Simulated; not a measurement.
# Co2P2S2, ωPBEh: a self-consistent calculation at fixed positions

Program: an electronic-structure code (development build), plane waves with its own PAW datasets. The cell is a known structure type with other elements put in, at an estimated volume. It was generated, and needn't be a real material.

## Input

Lengths are in Å, energies in eV and positions fractional. Keys for the starting density, mixing and convergence are left out.

```yaml
crystal:
  lattice:
    - [4.6231597, 0.0, 0.0]
    - [0.0, 5.55652072, 0.0]
    - [-0.01181282, 0.0, 3.38328784]
  atoms:
    - { symbol: Co, position: [0.24824, 0.0, 0.2448], spin: 3.0 }
    - { symbol: Co, position: [0.75176, 0.5, 0.7552], spin: 3.0 }
    - { symbol: P, position: [0.04766, 0.37149, 0.25547] }
    - { symbol: P, position: [0.95234, 0.87149, 0.74453] }
    - { symbol: S, position: [0.44104, 0.62236, 0.24239] }
    - { symbol: S, position: [0.55896, 0.12236, 0.75761] }
kpoints:
  mp_grid: { grid: [2, 2, 3], shift: [0, 0, 0] }
magnetization:
  spin_polarized: true
scf:
  occupations: { method: fermi_dirac, width: 0.0708 }
hamiltonian:
  pseudopotentials: { kind: paw }
  xc: wpbeh
basis:
  ecutwfc: 420
```

## Result

The hybrid ran on the mesh above. Its free energy and density were then corrected to a 4×3×5 mesh, by adding the change that a PBE run showed between the two meshes.

- Free energy: -13572.4272 eV per cell, -2262.0712 eV per atom (its zero depends on the PAW datasets)
- Valence electrons: 56
- k-points at the start of the run: 8
- Spin: collinear, with every site's spin moment under 0.01 μB

Electrons near each atom are the smooth valence density's integral over a sphere (radii in Å: Co 1.39, P 1.39, S 1.32). The spheres may overlap, only waves up to 11 Å⁻¹ are summed, and the values aren't ionic charges.

| Atom | Electrons |
|---|---|
| Co 1 | 17.24 |
| Co 2 | 17.24 |
| P 3 | 4.67 |
| P 4 | 4.67 |
| S 5 | 5.49 |
| S 6 | 5.49 |

Long-wave Fourier components of the smooth valence density, as the integral over the cell of the density times exp(-iG·r), in electrons:

| h k l | d, Å | Re | Im |
|---|---|---|---|
| 1 0 0 | 4.623 | -1.29 | 0.00 |
| 1 1 0 | 3.554 | 0.64 | -24.6 |
| 1 -1 0 | 3.554 | -0.64 | -24.6 |
| 0 0 1 | 3.383 | 1.03 | 0.00 |
| 0 1 1 | 2.890 | 1.05 | -19.1 |
| 0 1 -1 | 2.890 | -1.05 | 19.1 |
| 0 2 0 | 2.778 | 24.3 | -1.66 |
| 1 0 -1 | 2.735 | 26.1 | 0.00 |
| 1 0 1 | 2.726 | -26.5 | 0.00 |
| 1 1 -1 | 2.454 | 3.50 | 0.59 |
| 1 -1 -1 | 2.454 | -3.50 | 0.59 |
| 1 1 1 | 2.447 | -3.36 | -2.00 |
| 1 -1 1 | 2.447 | 3.36 | -2.00 |
| 1 2 0 | 2.381 | 0.15 | 4.60 |

This state isn't known to be the ground state. A hybrid can settle in a wrong state on a partly filled d or f shell, so these values are doubtful.
